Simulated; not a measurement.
# Rh3ITe4Se2La2, a composed functional: a self-consistent calculation at fixed positions

Program: an electronic-structure code (development build), plane waves with its own PAW datasets. The cell is a stack of two films. It was generated, and needn't be a real material.

## Input

Lengths are in Å, energies in eV and positions fractional. Keys for the starting density, mixing and convergence are left out.

```yaml
crystal:
  lattice:
    - [4.268941, 0.032877, 0.007153]
    - [-0.032922, -4.353439, -0.041876]
    - [0.028643, 0.167453, 17.324782]
  atoms:
    - { symbol: Rh, position: [0.922709, 0.578656, 0.184305] }
    - { symbol: Rh, position: [0.829646, 0.03725, 0.054346] }
    - { symbol: Rh, position: [0.345287, 0.537342, 0.055738] }
    - { symbol: I, position: [0.429611, 0.089665, 0.198052] }
    - { symbol: Te, position: [0.541769, 0.129416, 0.736359] }
    - { symbol: Te, position: [0.545531, 0.636575, 0.518607] }
    - { symbol: Te, position: [0.122017, 0.18624, 0.540449] }
    - { symbol: Te, position: [0.037624, 0.697927, 0.724117] }
    - { symbol: Se, position: [0.066828, 0.133903, 0.932072] }
    - { symbol: Se, position: [0.004479, 0.676647, 0.331216] }
    - { symbol: La, position: [0.489401, 0.194778, 0.372878] }
    - { symbol: La, position: [0.55217, 0.64718, 0.857907] }
kpoints:
  mp_grid: { grid: [4, 4, 1], shift: [0.5, 0.0, 0.0] }
magnetization:
  spin_polarized: false
scf:
  occupations: { method: fermi_dirac }
  lower_state_search: "off"
hamiltonian:
  pseudopotentials: { kind: paw }
  xc: { exchange: { b88: 0.72, rpbe: 0.28 }, correlation: pbesol }
basis:
  ecutwfc: 420
```

## Result

- Free energy: -78386.0821 eV per cell, -6532.1735 eV per atom (its zero depends on the PAW datasets)
- Energy extrapolated to zero smearing: -78385.8663 eV per cell
- Valence electrons: 186
- k-points at the start of the run: 8
- Spin: not polarised

Electrons near each atom are the smooth valence density's integral over a sphere (radii in Å: Rh 1.40, I 1.40, Te 1.40, Se 1.40, La 1.40). The spheres may overlap, only waves up to 11 Å⁻¹ are summed, and the values aren't ionic charges.

| Atom | Electrons |
|---|---|
| Rh 1 | 15.92 |
| Rh 2 | 15.94 |
| Rh 3 | 15.79 |
| I 4 | 15.04 |
| Te 5 | 14.23 |
| Te 6 | 14.16 |
| Te 7 | 14.11 |
| Te 8 | 14.18 |
| Se 9 | 15.04 |
| Se 10 | 15.09 |
| La 11 | 8.22 |
| La 12 | 8.25 |

Long-wave Fourier components of the smooth valence density, as its integral over the cell times exp(-iG·r), in electrons:

| h k l | d, Å | Re | Im |
|---|---|---|---|
| 0 0 1 | 17.322 | 14.9 | -12.2 |
| 0 0 2 | 8.661 | -0.23 | -16.5 |
| 0 0 3 | 5.774 | -6.55 | -11.4 |
| 0 1 0 | 4.353 | 1.42 | 1.32 |
| 0 0 4 | 4.331 | 25.4 | -6.70 |
| 1 0 0 | 4.269 | 9.03 | -7.21 |
| 0 1 -1 | 4.241 | 4.19 | -15.8 |
| 0 1 1 | 4.202 | 13.5 | 3.15 |
| 1 0 1 | 4.148 | 9.16 | -2.17 |
| 1 0 -1 | 4.142 | 5.16 | 8.41 |
| 0 1 -2 | 3.919 | 3.31 | -16.5 |
| 0 1 2 | 3.859 | -1.00 | -12.9 |
| 1 0 2 | 3.833 | 0.32 | -2.53 |
| 1 0 -2 | 3.824 | -1.33 | -11.4 |

This state isn't known to be the ground state.
